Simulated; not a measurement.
# Pd16As8Pt, r2SCAN: a self-consistent calculation at fixed positions

Program: an electronic-structure code (development build), plane waves with its own PAW datasets. The cell is a crystal's, with a point defect. It was generated, and needn't be a real material.

## Input

Lengths are in Å, energies in eV and positions fractional. Keys for the starting density, mixing and convergence are left out.

```yaml
crystal:
  lattice:
    - [6.934171, 0.023334, 0.129215]
    - [1.703263, -8.73199, -0.067488]
    - [3.336158, -0.066252, -6.760505]
  atoms:
    - { symbol: Pd, position: [0.474586, 0.064952, 0.993274] }
    - { symbol: Pd, position: [0.97665, 0.058158, 0.009836] }
    - { symbol: Pd, position: [0.263814, 0.924278, 0.504245] }
    - { symbol: Pd, position: [0.770483, 0.928078, 0.508663] }
    - { symbol: Pd, position: [0.148431, 0.644787, 0.908313] }
    - { symbol: Pd, position: [0.633096, 0.655632, 0.897356] }
    - { symbol: Pd, position: [0.210828, 0.354032, 0.391086] }
    - { symbol: Pd, position: [0.72845, 0.33852, 0.401914] }
    - { symbol: Pd, position: [0.131979, 0.352095, 0.040693] }
    - { symbol: Pd, position: [0.636944, 0.343294, 0.048292] }
    - { symbol: Pd, position: [0.077431, 0.647151, 0.532984] }
    - { symbol: Pd, position: [0.565702, 0.657458, 0.536697] }
    - { symbol: Pd, position: [0.224401, 0.820076, 0.162846] }
    - { symbol: Pd, position: [0.721744, 0.821846, 0.152581] }
    - { symbol: Pd, position: [0.393483, 0.172886, 0.650818] }
    - { symbol: Pd, position: [0.883347, 0.178312, 0.653824] }
    - { symbol: As, position: [0.375792, 0.879949, 0.809701] }
    - { symbol: As, position: [0.861388, 0.885124, 0.812951] }
    - { symbol: As, position: [0.073457, 0.11297, 0.308668] }
    - { symbol: As, position: [0.571462, 0.118267, 0.312701] }
    - { symbol: As, position: [0.476581, 0.578514, 0.286726] }
    - { symbol: As, position: [0.96647, 0.582976, 0.279741] }
    - { symbol: As, position: [0.025112, 0.410458, 0.758695] }
    - { symbol: As, position: [0.519451, 0.405183, 0.775183] }
    - { symbol: Pt, position: [0.848418, 0.494417, 0.538044] }
kpoints:
  mp_grid: { grid: [3, 2, 3], shift: [0.0, 0.5, 0.5] }
magnetization:
  spin_polarized: false
scf:
  occupations: { method: fermi_dirac }
  lower_state_search: "off"
hamiltonian:
  pseudopotentials: { kind: paw }
  xc: r2scan
basis:
  ecutwfc: 500
```

## Result

- Free energy: -163223.8737 eV per cell, -6528.9549 eV per atom (its zero depends on the PAW datasets)
- Energy extrapolated to zero smearing: -163223.7071 eV per cell
- Valence electrons: 426
- k-points at the start of the run: 9
- Spin: not polarised

Electrons near each atom are the smooth valence density's integral over a sphere (radii in Å: Pd 1.40, As 1.40, Pt 1.40). The spheres may overlap, only waves up to 11 Å⁻¹ are summed, and the values aren't ionic charges.

| Atom | Electrons |
|---|---|
| Pd 1 | 17.20 |
| Pd 2 | 17.18 |
| Pd 3 | 17.18 |
| Pd 4 | 17.21 |
| Pd 5 | 17.23 |
| Pd 6 | 17.27 |
| Pd 7 | 17.50 |
| Pd 8 | 17.66 |
| Pd 9 | 17.31 |
| Pd 10 | 17.28 |
| Pd 11 | 17.71 |
| Pd 12 | 17.78 |
| Pd 13 | 17.28 |
| Pd 14 | 17.29 |
| Pd 15 | 17.30 |
| Pd 16 | 17.34 |
| As 17 | 14.14 |
| As 18 | 14.14 |
| As 19 | 14.11 |
| As 20 | 14.14 |
| As 21 | 14.06 |
| As 22 | 15.45 |
| As 23 | 14.22 |
| As 24 | 14.21 |
| Pt 25 | 18.82 |

Long-wave Fourier components of the smooth valence density, as the integral over the cell of the density times exp(-iG·r), in electrons:

| h k l | d, Å | Re | Im |
|---|---|---|---|
| 0 1 0 | 8.736 | -9.66 | 0.21 |
| 0 0 1 | 6.820 | -19.0 | 1.59 |
| 1 0 0 | 6.193 | 8.17 | 13.0 |
| 1 0 1 | 5.992 | -14.9 | -15.5 |
| 1 1 0 | 5.488 | -7.78 | -11.0 |
| 0 1 1 | 5.436 | 14.3 | 6.11 |
| 1 1 1 | 5.405 | 8.91 | 9.41 |
| 0 1 -1 | 5.318 | 19.1 | 7.60 |
| 1 -1 0 | 4.707 | -13.7 | -5.49 |
| 1 -1 1 | 4.579 | 11.7 | 8.12 |
| 0 2 0 | 4.368 | 5.60 | 4.39 |
| 1 2 0 | 3.876 | 11.9 | 9.40 |
| 1 2 1 | 3.869 | -11.7 | -12.1 |
| 1 0 -1 | 3.855 | -5.53 | -7.75 |

This state isn't known to be the ground state.
